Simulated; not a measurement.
# Cd8F16, r2SCAN: a self-consistent calculation at fixed positions

Program: an electronic-structure code (development build), plane waves with its own PAW datasets. The cell is disordered. It was generated, and needn't be a real material.

## Input

Lengths are in Å, energies in eV and positions fractional. Keys for the starting density, mixing and convergence are left out.

```yaml
crystal:
  lattice:
    - [6.2057, -0.912075, 0.178986]
    - [-0.372966, 7.309554, 0.108796]
    - [-0.290301, 0.356792, 7.739618]
  atoms:
    - { symbol: Cd, position: [0.366422, 0.113228, 0.030247] }
    - { symbol: Cd, position: [0.49763, 0.650078, 0.32882] }
    - { symbol: Cd, position: [0.136249, 0.25297, 0.348243] }
    - { symbol: Cd, position: [0.05306, 0.634299, 0.962454] }
    - { symbol: Cd, position: [0.7057, 0.738644, 0.695875] }
    - { symbol: Cd, position: [0.586042, 0.124109, 0.412351] }
    - { symbol: Cd, position: [0.778844, 0.930042, 0.054391] }
    - { symbol: Cd, position: [0.810931, 0.271588, 0.779468] }
    - { symbol: F, position: [0.223885, 0.297418, 0.782575] }
    - { symbol: F, position: [0.411574, 0.347838, 0.589111] }
    - { symbol: F, position: [0.071255, 0.29837, 0.029424] }
    - { symbol: F, position: [0.342259, 0.462529, 0.077716] }
    - { symbol: F, position: [0.545515, 0.443726, 0.907095] }
    - { symbol: F, position: [0.948451, 0.638779, 0.47838] }
    - { symbol: F, position: [0.189181, 0.525544, 0.540635] }
    - { symbol: F, position: [0.603476, 0.395065, 0.15898] }
    - { symbol: F, position: [0.346733, 0.871002, 0.807576] }
    - { symbol: F, position: [0.336828, 0.554781, 0.772425] }
    - { symbol: F, position: [0.700214, 0.449555, 0.517859] }
    - { symbol: F, position: [0.106547, 0.910713, 0.243094] }
    - { symbol: F, position: [0.856686, 0.9147, 0.374982] }
    - { symbol: F, position: [0.913309, 0.047212, 0.576971] }
    - { symbol: F, position: [0.0926, 0.586181, 0.283919] }
    - { symbol: F, position: [0.057073, 0.954622, 0.816379] }
kpoints:
  mp_grid: { grid: [3, 3, 3], shift: [0.0, 0.0, 0.0] }
magnetization:
  spin_polarized: false
scf:
  occupations: { method: fermi_dirac }
  lower_state_search: "off"
hamiltonian:
  pseudopotentials: { kind: paw }
  xc: r2scan
basis:
  ecutwfc: 500
```

## Result

- Free energy: -79073.3750 eV per cell, -3294.7240 eV per atom (its zero depends on the PAW datasets)
- Energy extrapolated to zero smearing: -79073.1657 eV per cell
- Valence electrons: 272
- k-points at the start of the run: 14
- Spin: not polarised

Electrons near each atom are the smooth valence density's integral over a sphere (radii in Å: Cd 1.40, F 0.96). The spheres may overlap, only waves up to 11 Å⁻¹ are summed, and the values aren't ionic charges.

| Atom | Electrons |
|---|---|
| Cd 1 | 18.36 |
| Cd 2 | 18.32 |
| Cd 3 | 18.30 |
| Cd 4 | 18.33 |
| Cd 5 | 18.34 |
| Cd 6 | 18.41 |
| Cd 7 | 18.50 |
| Cd 8 | 18.35 |
| F 9 | 6.58 |
| F 10 | 6.57 |
| F 11 | 6.66 |
| F 12 | 6.66 |
| F 13 | 6.60 |
| F 14 | 6.55 |
| F 15 | 6.57 |
| F 16 | 6.63 |
| F 17 | 6.62 |
| F 18 | 6.57 |
| F 19 | 6.62 |
| F 20 | 6.63 |
| F 21 | 6.65 |
| F 22 | 6.66 |
| F 23 | 6.63 |
| F 24 | 6.62 |

Long-wave Fourier components of the smooth valence density, as its integral over the cell times exp(-iG·r), in electrons:

| h k l | d, Å | Re | Im |
|---|---|---|---|
| 0 0 1 | 7.738 | 7.43 | -1.16 |
| 0 1 0 | 7.166 | -10.1 | -11.3 |
| 1 0 0 | 6.154 | 1.05 | 4.39 |
| 0 1 1 | 5.425 | 7.09 | -7.11 |
| 1 -1 0 | 5.195 | 25.4 | 14.2 |
| 0 1 -1 | 5.105 | 12.7 | 11.6 |
| 1 0 -1 | 4.824 | 25.1 | -25.7 |
| 1 0 1 | 4.809 | -7.66 | -11.1 |
| 1 -1 -1 | 4.410 | -9.93 | -7.31 |
| 1 1 0 | 4.276 | -9.56 | 30.4 |
| 1 -1 1 | 4.223 | -2.35 | -21.8 |
| 0 0 2 | 3.869 | 7.20 | 28.8 |
| 1 1 1 | 3.798 | 4.99 | 17.5 |
| 1 1 -1 | 3.689 | -15.7 | -0.70 |

This state isn't known to be the ground state.
